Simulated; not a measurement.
# CoCa, a composed functional: a self-consistent calculation at fixed positions

Program: an electronic-structure code (development build), plane waves with its own PAW datasets. The cell is a known structure type with other elements put in, at an estimated volume. It was generated, and needn't be a real material.

## Input

Lengths are in Å, energies in eV and positions fractional. Keys for the starting density, mixing and convergence are left out.

```yaml
crystal:
  lattice:
    - [3.285923, 0.0, 0.0]
    - [0.0, 3.285923, 0.0]
    - [0.0, 0.0, 3.684017]
  atoms:
    - { symbol: Co, position: [0.0, 0.0, 0.0] }
    - { symbol: Ca, position: [0.5, 0.5, 0.5] }
kpoints:
  mp_grid: { grid: [4, 4, 3], shift: [0, 0, 0] }
magnetization:
  spin_polarized: false
scf:
  occupations: { method: fermi_dirac }
hamiltonian:
  pseudopotentials: { kind: paw }
  xc:
    exchange: hjs_pbesol
    correlation: pbesol
    exx: { coeff: 0.304, omega: 0.177 }
basis:
  ecutwfc: 420
```

## Result

The hybrid ran on the mesh above. Its free energy and density were then corrected to a 6×6×5 mesh, by adding the change that a PBEsol run showed between the two meshes.

- Free energy: -6903.2212 eV per cell, -3451.6106 eV per atom (its zero depends on the PAW datasets)
- Valence electrons: 27
- k-points at the start of the run: 12
- Spin: not polarised

Electrons near each atom are the smooth valence density's integral over a sphere (radii in Å: Co 1.39, Ca 1.40). The spheres may overlap, only waves up to 11 Å⁻¹ are summed, and the values aren't ionic charges.

| Atom | Electrons |
|---|---|
| Co 1 | 16.39 |
| Ca 2 | 8.59 |

Long-wave Fourier components of the smooth valence density, as its integral over the cell times exp(-iG·r), in electrons:

| h k l | d, Å | Re | Im |
|---|---|---|---|
| 0 0 1 | 3.684 | 7.35 | 0.00 |
| 0 1 0 | 3.286 | 7.23 | 0.00 |
| 1 0 0 | 3.286 | 7.23 | 0.00 |
| 0 1 1 | 2.452 | 15.8 | 0.00 |
| 0 1 -1 | 2.452 | 15.8 | 0.00 |
| 1 0 1 | 2.452 | 15.8 | 0.00 |
| 1 0 -1 | 2.452 | 15.8 | 0.00 |
| 1 1 0 | 2.324 | 15.2 | 0.00 |
| 1 -1 0 | 2.324 | 15.2 | 0.00 |
| 1 1 1 | 1.965 | 5.93 | 0.00 |
| 1 1 -1 | 1.965 | 5.93 | 0.00 |
| 1 -1 1 | 1.965 | 5.93 | 0.00 |
| 1 -1 -1 | 1.965 | 5.93 | 0.00 |
| 0 0 2 | 1.842 | 12.1 | 0.00 |

A later search on this cell and these settings reached a state 38 meV per atom lower, so the state above isn't the ground state.
